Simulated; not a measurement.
# W2Se3S, PBE: a self-consistent calculation at fixed positions

Program: an electronic-structure code (development build), plane waves with its own PAW datasets. The cell is a crystal's, with a point defect. It was generated, and needn't be a real material.

## Input

Lengths are in Å, energies in eV and positions fractional. Keys for the starting density, mixing and convergence are left out.

```yaml
crystal:
  lattice:
    - [3.219451, -0.065002, -0.078172]
    - [-1.666019, 2.799624, -0.075945]
    - [-0.308685, -0.524504, 12.218715]
  atoms:
    - { symbol: W, position: [0.353648, 0.653372, 0.248335] }
    - { symbol: W, position: [0.659134, 0.329797, 0.753402] }
    - { symbol: Se, position: [0.35489, 0.671318, 0.618927] }
    - { symbol: Se, position: [0.670166, 0.344799, 0.122531] }
    - { symbol: S, position: [0.333782, 0.652455, 0.875956] }
    - { symbol: Se, position: [0.687324, 0.317017, 0.376692] }
kpoints:
  mp_grid: { grid: [7, 6, 2], shift: [0.5, 0.5, 0.0] }
magnetization:
  spin_polarized: false
scf:
  occupations: { method: fermi_dirac }
  lower_state_search: "off"
hamiltonian:
  pseudopotentials: { kind: paw }
  xc: pbe
basis:
  ecutwfc: 420
```

## Result

- Free energy: -38080.7969 eV per cell, -6346.7995 eV per atom (its zero depends on the PAW datasets)
- Energy extrapolated to zero smearing: -38080.7963 eV per cell
- Valence electrons: 82
- k-points at the start of the run: 42
- Spin: not polarised

Electrons near each atom are the smooth valence density's integral over a sphere (radii in Å: W 1.40, Se 1.40, S 1.32). The spheres may overlap, only waves up to 11 Å⁻¹ are summed, and the values aren't ionic charges.

| Atom | Electrons |
|---|---|
| W 1 | 13.03 |
| W 2 | 12.83 |
| Se 3 | 15.39 |
| Se 4 | 15.55 |
| S 5 | 5.63 |
| Se 6 | 15.51 |

Long-wave Fourier components of the smooth valence density, as its integral over the cell times exp(-iG·r), in electrons:

| h k l | d, Å | Re | Im |
|---|---|---|---|
| 0 0 1 | 12.174 | -6.86 | -7.14 |
| 0 0 2 | 6.087 | -21.6 | -9.15 |
| 0 0 3 | 4.058 | 4.52 | -5.93 |
| 0 0 4 | 3.044 | -20.5 | -2.11 |
| 1 -1 0 | 2.831 | -22.7 | -4.70 |
| 1 -1 -1 | 2.759 | 11.3 | -10.3 |
| 0 1 0 | 2.758 | -23.2 | -7.38 |
| 1 -1 1 | 2.757 | -3.30 | -3.14 |
| 0 1 -1 | 2.741 | 10.1 | -8.15 |
| 1 0 0 | 2.726 | -23.7 | 8.70 |
| 1 0 -1 | 2.710 | -5.97 | 2.72 |
| 0 1 1 | 2.641 | -7.17 | -1.45 |
| 1 0 1 | 2.612 | 11.8 | 5.83 |
| 0 1 -2 | 2.597 | -2.42 | -4.44 |

This state isn't known to be the ground state.
